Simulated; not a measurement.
# Ru2Ge2K, PBE: a self-consistent calculation at fixed positions

Program: an electronic-structure code (development build), plane waves with its own PAW datasets. The cell is a known structure type with other elements put in, then strained and with its atoms displaced. It was generated, and needn't be a real material.

## Input

Lengths are in Å, energies in eV and positions fractional. Keys for the starting density, mixing and convergence are left out.

```yaml
crystal:
  lattice:
    - [0.038564, 4.461983, -0.009444]
    - [4.459148, 0.038564, 0.039965]
    - [2.202386, 2.261254, -5.232221]
  atoms:
    - { symbol: Ru, position: [0.727636, 0.23419, 0.507094] }
    - { symbol: Ru, position: [0.258909, 0.75574, 0.498595] }
    - { symbol: Ge, position: [0.383542, 0.38312, 0.244247] }
    - { symbol: Ge, position: [0.636273, 0.639368, 0.759416] }
    - { symbol: K, position: [0.984311, 0.978547, 0.003143] }
kpoints:
  mp_grid: { grid: [5, 4, 4], shift: [0.0, 0.5, 0.5] }
magnetization:
  spin_polarized: false
scf:
  occupations: { method: gaussian, width: 0.0794 }
  lower_state_search: "off"
hamiltonian:
  pseudopotentials: { kind: paw }
  xc: pbe
basis:
  ecutwfc: 420
```

## Result

- Free energy: -21884.5857 eV per cell, -4376.9171 eV per atom (its zero depends on the PAW datasets)
- Energy extrapolated to zero smearing: -21884.5771 eV per cell
- Valence electrons: 69
- k-points at the start of the run: 40
- Spin: not polarised

Electrons near each atom are the smooth valence density's integral over a sphere (radii in Å: Ru 1.40, Ge 1.40, K 1.40). The spheres may overlap, only waves up to 11 Å⁻¹ are summed, and the values aren't ionic charges.

| Atom | Electrons |
|---|---|
| Ru 1 | 14.97 |
| Ru 2 | 14.97 |
| Ge 3 | 13.05 |
| Ge 4 | 13.06 |
| K 5 | 7.92 |

Long-wave Fourier components of the smooth valence density, as its integral over the cell times exp(-iG·r), in electrons:

| h k l | d, Å | Re | Im |
|---|---|---|---|
| 0 0 1 | 5.247 | -18.6 | 0.33 |
| 0 1 0 | 4.130 | -7.55 | 2.00 |
| 1 0 1 | 4.112 | -8.60 | 1.77 |
| 1 0 0 | 4.099 | -11.7 | 1.49 |
| 0 1 1 | 4.077 | -11.5 | 2.09 |
| 1 1 1 | 3.181 | 4.78 | -2.90 |
| 1 -1 0 | 3.127 | 4.97 | -0.23 |
| 0 1 -1 | 2.776 | 15.6 | -0.11 |
| 1 0 2 | 2.759 | 15.4 | -0.72 |
| 1 0 -1 | 2.747 | 19.2 | 0.05 |
| 1 1 0 | 2.732 | 21.2 | 2.43 |
| 0 1 2 | 2.728 | 16.1 | -0.63 |
| 1 1 2 | 2.709 | 23.9 | 1.21 |
| 1 -1 1 | 2.704 | 22.6 | -0.38 |

This state isn't known to be the ground state.
